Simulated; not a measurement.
# Pu2S4, a composed functional: a self-consistent calculation at fixed positions

Program: an electronic-structure code (development build), plane waves with its own PAW datasets. The cell matches entry 2101580 of the Crystallography Open Database, at 1.034 times its volume per atom.

## Input

Lengths are in Å, energies in eV and positions fractional. Keys for the starting density, mixing and convergence are left out.

```yaml
crystal:
  lattice:
    - [3.987245, 0.0, 0.0]
    - [0.0, 3.987245, 0.0]
    - [0.0, 0.0, 8.051343]
  atoms:
    - { symbol: Pu, position: [0.0, 0.0, 0.018], spin: 5.0 }
    - { symbol: Pu, position: [0.5, 0.5, 0.482], spin: 5.0 }
    - { symbol: S, position: [0.0, 0.0, 0.385] }
    - { symbol: S, position: [0.5, 0.5, 0.115] }
    - { symbol: S, position: [0.5, 0.0, 0.75] }
    - { symbol: S, position: [0.0, 0.5, 0.75] }
kpoints:
  mp_grid: { grid: [5, 5, 3], shift: [0, 0, 0] }
magnetization:
  spin_polarized: true
scf:
  occupations: { method: fermi_dirac }
hamiltonian:
  pseudopotentials: { kind: paw }
  xc: { preset: r2scan0, exx: 0.248 }
basis:
  ecutwfc: 500
```

## Result

- Free energy: -33778.0868 eV per cell, -5629.6811 eV per atom (its zero depends on the PAW datasets)
- Energy extrapolated to zero smearing: -33778.0837 eV per cell
- Valence electrons: 56
- k-points at the start of the run: 12
- Spin: collinear
- Total spin moment of the cell: about 9.8 μB

Electrons near each atom are the smooth valence density's integral over a sphere (radii in Å: Pu 1.40, S 1.32). The spheres may overlap, only waves up to 11 Å⁻¹ are summed, and the values aren't ionic charges. The spin moments are the program's own, from other spheres that don't overlap.

| Atom | Electrons | Spin moment, μB |
|---|---|---|
| Pu 1 | 13.10 | 4.79 |
| Pu 2 | 13.10 | 4.79 |
| S 3 | 5.44 | -0.09 |
| S 4 | 5.44 | -0.09 |
| S 5 | 5.24 | -0.09 |
| S 6 | 5.24 | -0.09 |

Long-wave Fourier components of the smooth valence density, as the integral over the cell of the density times exp(-iG·r), in electrons:

| h k l | d, Å | Re | Im |
|---|---|---|---|
| 0 0 1 | 8.051 | 0.00 | 0.40 |
| 0 0 2 | 4.026 | 13.0 | 0.00 |
| 0 1 1 | 3.573 | 12.7 | 0.00 |
| 0 1 -1 | 3.573 | 12.7 | 0.00 |
| 1 0 1 | 3.573 | 12.7 | 0.00 |
| 1 0 -1 | 3.573 | 12.7 | 0.00 |
| 0 1 2 | 2.833 | 0.00 | 1.77 |
| 0 1 -2 | 2.833 | 0.00 | -1.77 |
| 1 0 2 | 2.833 | 0.00 | 1.76 |
| 1 0 -2 | 2.833 | 0.00 | -1.76 |
| 1 1 0 | 2.819 | 13.8 | 0.00 |
| 1 -1 0 | 2.819 | 13.8 | 0.00 |
| 0 0 3 | 2.684 | 0.00 | -11.7 |
| 1 1 1 | 2.661 | 0.00 | -8.30 |

This state isn't known to be the ground state. An open f shell has many self-consistent states, and a run often ends in a higher one.
